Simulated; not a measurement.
# Eu4In4Zn4, LDA: a self-consistent calculation at fixed positions

Program: an electronic-structure code (development build), plane waves with its own PAW datasets. The cell is a known structure type with other elements put in, at an estimated volume. It was generated, and needn't be a real material.

## Input

Lengths are in Å, energies in eV and positions fractional. Keys for the starting density, mixing and convergence are left out.

```yaml
crystal:
  lattice:
    - [8.136728, 0.0, 0.0]
    - [0.0, 4.882802, 0.0]
    - [0.0, 0.0, 8.806495]
  atoms:
    - { symbol: Eu, position: [0.01061, 0.25, 0.69129] }
    - { symbol: Eu, position: [0.48939, 0.75, 0.19129] }
    - { symbol: Eu, position: [0.51061, 0.25, 0.80871] }
    - { symbol: Eu, position: [0.98939, 0.75, 0.30871] }
    - { symbol: In, position: [0.27654, 0.25, 0.39392] }
    - { symbol: In, position: [0.22346, 0.75, 0.89392] }
    - { symbol: In, position: [0.77654, 0.25, 0.10608] }
    - { symbol: In, position: [0.72346, 0.75, 0.60608] }
    - { symbol: Zn, position: [0.15234, 0.25, 0.06949] }
    - { symbol: Zn, position: [0.34766, 0.75, 0.56949] }
    - { symbol: Zn, position: [0.65234, 0.25, 0.43051] }
    - { symbol: Zn, position: [0.84766, 0.75, 0.93051] }
kpoints:
  mp_grid: { grid: [3, 4, 2], shift: [0.0, 0.0, 0.0] }
magnetization:
  spin_polarized: false
scf:
  occupations: { method: fermi_dirac }
  lower_state_search: "off"
hamiltonian:
  pseudopotentials: { kind: paw }
  xc: lda
basis:
  ecutwfc: 420
```

## Result

- Free energy: -69053.1258 eV per cell, -5754.4271 eV per atom (its zero depends on the PAW datasets)
- Energy extrapolated to zero smearing: -69051.2648 eV per cell
- Valence electrons: 168
- k-points at the start of the run: 12
- Spin: not polarised

Electrons near each atom are the smooth valence density's integral over a sphere (radii in Å: Eu 1.40, In 1.40, Zn 1.40). The spheres may overlap, only waves up to 11 Å⁻¹ are summed, and the values aren't ionic charges.

| Atom | Electrons |
|---|---|
| Eu 1 | 14.65 |
| Eu 2 | 14.65 |
| Eu 3 | 14.65 |
| Eu 4 | 14.65 |
| In 5 | 11.46 |
| In 6 | 11.46 |
| In 7 | 11.46 |
| In 8 | 11.46 |
| Zn 9 | 11.03 |
| Zn 10 | 11.03 |
| Zn 11 | 11.03 |
| Zn 12 | 11.03 |

Long-wave Fourier components of the smooth valence density, as its integral over the cell times exp(-iG·r), in electrons:

| h k l | d, Å | Re | Im |
|---|---|---|---|
| 1 0 1 | 5.976 | 7.92 | 0.00 |
| 1 0 -1 | 5.976 | 7.92 | 0.00 |
| 0 0 2 | 4.403 | -2.08 | 0.00 |
| 0 1 1 | 4.270 | 5.08 | 0.00 |
| 0 1 -1 | 4.270 | -5.08 | 0.00 |
| 2 0 0 | 4.068 | -1.40 | 0.00 |
| 1 0 2 | 3.873 | 9.29 | 0.00 |
| 1 0 -2 | 3.873 | -9.29 | 0.00 |
| 1 1 1 | 3.781 | 1.11 | 0.00 |
| 1 1 -1 | 3.781 | 1.11 | 0.00 |
| 1 -1 1 | 3.781 | -1.11 | 0.00 |
| 1 -1 -1 | 3.781 | -1.11 | 0.00 |
| 2 0 1 | 3.693 | -2.09 | 0.00 |
| 2 0 -1 | 3.693 | 2.09 | 0.00 |

This state isn't known to be the ground state.
